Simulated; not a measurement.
# GeMn3, revPBE: a self-consistent calculation at fixed positions

Program: an electronic-structure code (development build), plane waves with its own PAW datasets. The cell is a known structure type with other elements put in, at an estimated volume, with no exact symmetry. It was generated, and needn't be a real material.

## Input

Lengths are in Å, energies in eV and positions fractional. Keys for the starting density, mixing and convergence are left out.

```yaml
crystal:
  lattice:
    - [3.768841, 0.00336, 0.001568]
    - [0.00336, 3.770775, 0.002684]
    - [0.001568, 0.002684, 3.763009]
  atoms:
    - { symbol: Ge, position: [0.99681, 0.004075, 0.002629] }
    - { symbol: Mn, position: [0.997787, 0.49409, 0.503787], spin: 2.54, spin_axis: [0.69293, 0.71483, 0.09414] }
    - { symbol: Mn, position: [0.519655, 0.014925, 0.503879], spin: 2.54, spin_axis: [0.47025, 0.83947, 0.2723] }
    - { symbol: Mn, position: [0.492108, 0.509843, 0.987693], spin: 2.54, spin_axis: [0.20202, 0.8828, 0.4241] }
kpoints:
  mp_grid: { grid: [5, 5, 5], shift: [0.0, 0.0, 0.0] }
magnetization:
  noncollinear: true
  spin_orbit: false
scf:
  occupations: { method: cold, width: 0.1461 }
hamiltonian:
  pseudopotentials: { kind: paw }
  xc: revpbe
basis:
  ecutwfc: 420
```

## Result

The moments were held by a constraint that the input above leaves out: spin_locking {"lock_directions": true}.

- Free energy: -16005.5161 eV per cell, -4001.3790 eV per atom (its zero depends on the PAW datasets)
- Energy extrapolated to zero smearing: -16005.5171 eV per cell
- Valence electrons: 59
- k-points at the start of the run: 125
- Spin: spinor wavefunctions
- Total spin moment of the cell: about (3.2, 5.8, 1.9) μB

Electrons near each atom are the smooth valence density's integral over a sphere (radii in Å: Ge 1.40, Mn 1.40). The spheres may overlap, only waves up to 11 Å⁻¹ are summed, and the values aren't ionic charges. The spin moments are the program's own, under a smooth weight round each atom that overlaps its neighbours', so an atom can show some of a neighbour's spin and they needn't add up to the total.

| Atom | Electrons | Spin moment (x, y, z), μB |
|---|---|---|
| Ge 1 | 13.27 | -0.02, -0.03, -0.01 |
| Mn 2 | 14.64 | 1.56, 1.63, 0.22 |
| Mn 3 | 14.64 | 1.03, 1.84, 0.60 |
| Mn 4 | 14.63 | 0.48, 2.04, 0.97 |

Long-wave Fourier components of the smooth valence density, as the integral over the cell of the density times exp(-iG·r), in electrons:

| h k l | d, Å | Re | Im |
|---|---|---|---|
| 0 1 0 | 3.771 | -0.97 | -1.10 |
| 1 0 0 | 3.769 | -0.85 | 1.26 |
| 0 0 1 | 3.763 | -0.99 | 1.31 |
| 1 1 0 | 2.668 | -0.32 | 1.42 |
| 0 1 1 | 2.666 | -0.50 | 0.74 |
| 1 0 1 | 2.664 | -0.58 | -2.53 |
| 1 -1 0 | 2.663 | -0.62 | 2.01 |
| 1 0 -1 | 2.662 | -0.60 | -0.73 |
| 0 1 -1 | 2.662 | -0.46 | 2.52 |
| 1 1 1 | 2.178 | 31.8 | -1.37 |
| 1 1 -1 | 2.175 | 31.8 | -1.58 |
| 1 -1 -1 | 2.174 | 32.0 | 0.72 |
| 1 -1 1 | 2.174 | 31.9 | 0.92 |
| 0 2 0 | 1.885 | 27.7 | -2.00 |
